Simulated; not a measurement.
# RbBr4, B3LYP: a self-consistent calculation at fixed positions

Program: an electronic-structure code (development build), plane waves with its own PAW datasets. The system is an isolated atom, molecule or cluster in a periodic box.

## Input

Lengths are in Å, energies in eV and positions fractional. Keys for the starting density, mixing and convergence are left out.

```yaml
crystal:
  lattice:
    - [14.440885, 0.0, 0.0]
    - [0.0, 14.440885, 0.0]
    - [0.0, 0.0, 14.440885]
  atoms:
    - { symbol: Rb, position: [0.5, 0.5, 0.5] }
    - { symbol: Br, position: [0.638191777, 0.638191777, 0.638191777] }
    - { symbol: Br, position: [0.638191777, 0.361808223, 0.361808223] }
    - { symbol: Br, position: [0.361808223, 0.638191777, 0.361808223] }
    - { symbol: Br, position: [0.361808223, 0.361808223, 0.638191777] }
kpoints:
  mp_grid: { grid: [1, 1, 1], shift: [0, 0, 0] }
magnetization:
  spin_polarized: false
scf:
  occupations: { method: gaussian, width: 0.0297 }
hamiltonian:
  pseudopotentials: { kind: paw }
  xc: b3lyp
basis:
  ecutwfc: 420
```

## Result

- Free energy: -14453.4097 eV per cell, -2890.6819 eV per atom (its zero depends on the PAW datasets)
- Valence electrons: 37
- Spin: not polarised

Electrons near each atom are the smooth valence density's integral over a sphere (radii in Å: Rb 1.40, Br 1.40). The spheres may overlap, only waves up to 11 Å⁻¹ are summed, and the values aren't ionic charges.

| Atom | Electrons |
|---|---|
| Rb 1 | 7.43 |
| Br 2 | 5.80 |
| Br 3 | 5.80 |
| Br 4 | 5.80 |
| Br 5 | 5.80 |

Long-wave Fourier components of the smooth valence density, as its integral over the cell times exp(-iG·r), in electrons:

| h k l | d, Å | Re | Im |
|---|---|---|---|
| 0 0 1 | 14.441 | -25.9 | 0.00 |
| 0 1 0 | 14.441 | -25.9 | 0.00 |
| 1 0 0 | 14.441 | -25.9 | 0.00 |
| 0 1 1 | 10.211 | 18.9 | 0.00 |
| 0 1 -1 | 10.211 | 18.9 | 0.00 |
| 1 0 1 | 10.211 | 18.9 | 0.00 |
| 1 0 -1 | 10.211 | 18.9 | 0.00 |
| 1 1 0 | 10.211 | 18.9 | 0.00 |
| 1 -1 0 | 10.211 | 18.9 | 0.00 |
| 1 1 1 | 8.337 | -14.5 | -11.2 |
| 1 1 -1 | 8.337 | -14.5 | 11.2 |
| 1 -1 1 | 8.337 | -14.5 | 11.2 |
| 1 -1 -1 | 8.337 | -14.5 | -11.2 |
| 0 0 2 | 7.220 | 3.41 | 0.00 |

This state isn't known to be the ground state.
